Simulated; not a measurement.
# Sn4, PBE: a self-consistent calculation at fixed positions

Program: an electronic-structure code (development build), plane waves with its own PAW datasets. The cell is a known structure type with other elements put in, at an estimated volume. It was generated, and needn't be a real material.

## Input

Lengths are in Å, energies in eV and positions fractional. Keys for the starting density, mixing and convergence are left out.

```yaml
crystal:
  lattice:
    - [3.104721, 2.11428, 0.0]
    - [3.104721, -2.11428, 0.0]
    - [0.0, 0.0, -8.188723]
  atoms:
    - { symbol: Sn, position: [0.1381, 0.8619, 0.8891] }
    - { symbol: Sn, position: [0.3619, 0.6381, 0.3891] }
    - { symbol: Sn, position: [0.8619, 0.1381, 0.1109] }
    - { symbol: Sn, position: [0.6381, 0.3619, 0.6109] }
kpoints:
  mp_grid: { grid: [5, 5, 3], shift: [0.5, 0.5, 0.5] }
magnetization:
  spin_polarized: false
scf:
  occupations: { method: fermi_dirac }
  lower_state_search: "off"
hamiltonian:
  pseudopotentials: { kind: paw }
  xc: pbe
basis:
  ecutwfc: 420
```

## Result

- Free energy: -24089.4181 eV per cell, -6022.3545 eV per atom (its zero depends on the PAW datasets)
- Energy extrapolated to zero smearing: -24089.3661 eV per cell
- Valence electrons: 56
- k-points at the start of the run: 18
- Spin: not polarised

Electrons near each atom are the smooth valence density's integral over a sphere (radii in Å: Sn 1.40). The spheres may overlap, only waves up to 11 Å⁻¹ are summed, and the values aren't ionic charges.

| Atom | Electrons |
|---|---|
| Sn 1 | 12.58 |
| Sn 2 | 12.58 |
| Sn 3 | 12.58 |
| Sn 4 | 12.58 |

Long-wave Fourier components of the smooth valence density, as its integral over the cell times exp(-iG·r), in electrons:

| h k l | d, Å | Re | Im |
|---|---|---|---|
| 0 0 2 | 4.094 | 7.12 | 0.00 |
| 0 1 1 | 3.215 | 17.1 | 0.00 |
| 0 1 -1 | 3.215 | 17.1 | 0.00 |
| 1 0 1 | 3.215 | 17.1 | 0.00 |
| 1 0 -1 | 3.215 | 17.1 | 0.00 |
| 1 1 0 | 3.105 | 33.6 | 0.00 |
| 0 1 2 | 2.658 | -21.7 | 0.00 |
| 0 1 -2 | 2.658 | 21.7 | 0.00 |
| 1 0 2 | 2.658 | 21.7 | 0.00 |
| 1 0 -2 | 2.658 | -21.7 | 0.00 |
| 1 1 2 | 2.474 | 4.78 | 0.00 |
| 1 1 -2 | 2.474 | 4.78 | 0.00 |
| 0 1 3 | 2.151 | -7.08 | 0.00 |
| 0 1 -3 | 2.151 | -7.08 | 0.00 |

This state isn't known to be the ground state.
